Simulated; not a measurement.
# Co6Zr6Si5, a composed functional: a self-consistent calculation at fixed positions

Program: an electronic-structure code (development build), plane waves with its own PAW datasets. The cell is a crystal's, with a point defect. It was generated, and needn't be a real material.

## Input

Lengths are in Å, energies in eV and positions fractional. Keys for the starting density, mixing and convergence are left out.

```yaml
crystal:
  lattice:
    - [3.258675, 5.616806, 0.032822]
    - [-3.263126, 5.619375, 0.061431]
    - [-0.031433, 0.059787, 7.109375]
  atoms:
    - { symbol: Co, position: [0.24713, 0.761508, 0.005451] }
    - { symbol: Co, position: [0.254406, 0.740639, 0.50621] }
    - { symbol: Co, position: [0.741705, 0.00385, 0.004365] }
    - { symbol: Co, position: [0.751205, 0.005905, 0.497372] }
    - { symbol: Co, position: [8.2e-05, 0.247683, 0.996531] }
    - { symbol: Co, position: [0.9945, 0.248142, 0.50429] }
    - { symbol: Zr, position: [0.583428, 0.421138, 0.24633] }
    - { symbol: Zr, position: [0.573764, 0.424792, 0.754292] }
    - { symbol: Zr, position: [0.414695, 0.006333, 0.249785] }
    - { symbol: Zr, position: [0.42084, 0.000581, 0.74673] }
    - { symbol: Zr, position: [0.996903, 0.583322, 0.25453] }
    - { symbol: Zr, position: [0.998477, 0.578134, 0.750081] }
    - { symbol: Si, position: [0.996668, 0.99705, 0.244891] }
    - { symbol: Si, position: [0.996087, 0.000407, 0.747149] }
    - { symbol: Si, position: [0.330616, 0.335888, 0.00165] }
    - { symbol: Si, position: [0.338365, 0.322606, 0.492624] }
    - { symbol: Si, position: [0.666517, 0.669644, 0.997787] }
kpoints:
  mp_grid: { grid: [3, 3, 3], shift: [0.0, 0.0, 0.5] }
magnetization:
  spin_polarized: false
scf:
  occupations: { method: gaussian, width: 0.0268 }
  lower_state_search: "off"
hamiltonian:
  pseudopotentials: { kind: paw }
  xc: { exchange: r2scan, correlation: pbesol }
basis:
  ecutwfc: 500
```

## Result

- Free energy: -59240.6229 eV per cell, -3484.7425 eV per atom (its zero depends on the PAW datasets)
- Energy extrapolated to zero smearing: -59240.6200 eV per cell
- Valence electrons: 194
- k-points at the start of the run: 14
- Spin: not polarised

Electrons near each atom are the smooth valence density's integral over a sphere (radii in Å: Co 1.39, Zr 1.40, Si 1.40). The spheres may overlap, only waves up to 11 Å⁻¹ are summed, and the values aren't ionic charges.

| Atom | Electrons |
|---|---|
| Co 1 | 16.96 |
| Co 2 | 16.81 |
| Co 3 | 16.98 |
| Co 4 | 16.89 |
| Co 5 | 16.95 |
| Co 6 | 16.85 |
| Zr 7 | 10.10 |
| Zr 8 | 10.10 |
| Zr 9 | 10.13 |
| Zr 10 | 10.10 |
| Zr 11 | 10.08 |
| Zr 12 | 10.09 |
| Si 13 | 3.86 |
| Si 14 | 3.83 |
| Si 15 | 4.03 |
| Si 16 | 4.03 |
| Si 17 | 4.04 |

Long-wave Fourier components of the smooth valence density, as the integral over the cell of the density times exp(-iG·r), in electrons:

| h k l | d, Å | Re | Im |
|---|---|---|---|
| 0 0 1 | 7.108 | 3.28 | 0.01 |
| 0 1 0 | 5.642 | 18.6 | -3.51 |
| 1 0 0 | 5.639 | 17.1 | -1.90 |
| 1 1 0 | 5.617 | 18.8 | 2.02 |
| 0 1 1 | 4.454 | 0.68 | 1.08 |
| 1 1 1 | 4.444 | -0.54 | -3.18 |
| 1 0 1 | 4.419 | -0.86 | 2.00 |
| 1 0 -1 | 4.416 | -2.47 | 1.27 |
| 0 1 -1 | 4.385 | 0.12 | 2.83 |
| 1 1 -1 | 4.372 | -3.18 | -3.25 |
| 0 0 2 | 3.554 | 41.4 | -2.32 |
| 1 -1 0 | 3.261 | -35.8 | 28.8 |
| 1 2 0 | 3.249 | -33.8 | 28.9 |
| 2 1 0 | 3.247 | -34.3 | -29.8 |

This state isn't known to be the ground state. Spin polarisation was switched off, and a magnetic state may lie much lower.
